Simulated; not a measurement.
# Ni2O2, PBE: a self-consistent calculation at fixed positions

Program: an electronic-structure code (development build), plane waves with its own PAW datasets. The cell is strained, with displaced atoms. It was generated, and needn't be a real material.

## Input

Lengths are in Å, energies in eV and positions fractional. Keys for the starting density, mixing and convergence are left out.

```yaml
crystal:
  lattice:
    - [-2.10894, 0.012998, 2.130479]
    - [2.13878, 0.004675, 2.160319]
    - [-0.008322, 4.196404, 0.017673]
  atoms:
    - { symbol: Ni, position: [0.96221, 0.030467, 0.019439] }
    - { symbol: Ni, position: [0.555391, 0.418602, 0.513895] }
    - { symbol: O, position: [0.026557, 0.995585, 0.495921] }
    - { symbol: O, position: [0.509595, 0.494308, 0.008257] }
kpoints:
  mp_grid: { grid: [6, 6, 4], shift: [0.5, 0.5, 0.5] }
magnetization:
  spin_polarized: false
scf:
  occupations: { method: fermi_dirac }
  lower_state_search: "off"
hamiltonian:
  pseudopotentials: { kind: paw }
  xc: pbe
basis:
  ecutwfc: 420
```

## Result

- Free energy: -12810.8179 eV per cell, -3202.7045 eV per atom (its zero depends on the PAW datasets)
- Energy extrapolated to zero smearing: -12810.7252 eV per cell
- Valence electrons: 48
- k-points at the start of the run: 72
- Spin: not polarised

Electrons near each atom are the smooth valence density's integral over a sphere (radii in Å: Ni 1.38, O 0.95). The spheres may overlap, only waves up to 11 Å⁻¹ are summed, and the values aren't ionic charges.

| Atom | Electrons |
|---|---|
| Ni 1 | 17.73 |
| Ni 2 | 17.78 |
| O 3 | 5.62 |
| O 4 | 5.60 |

Long-wave Fourier components of the smooth valence density, as its integral over the cell times exp(-iG·r), in electrons:

| h k l | d, Å | Re | Im |
|---|---|---|---|
| 0 0 1 | 4.196 | -0.05 | -0.93 |
| 0 1 0 | 3.040 | 1.50 | -9.31 |
| 1 0 0 | 2.998 | 0.37 | 7.34 |
| 0 1 1 | 2.465 | 15.1 | 1.12 |
| 0 1 -1 | 2.458 | 14.7 | 5.69 |
| 1 0 1 | 2.449 | 15.6 | -2.78 |
| 1 0 -1 | 2.429 | 15.6 | 1.89 |
| 1 1 0 | 2.145 | 28.5 | 1.80 |
| 1 -1 0 | 2.124 | 23.6 | -4.70 |
| 0 0 2 | 2.098 | 27.6 | -4.71 |
| 1 1 1 | 1.917 | 0.01 | -1.45 |
| 1 1 -1 | 1.904 | 0.21 | -0.29 |
| 1 -1 1 | 1.898 | 3.75 | 11.3 |
| 1 -1 -1 | 1.892 | 1.42 | 12.8 |

This state isn't known to be the ground state.
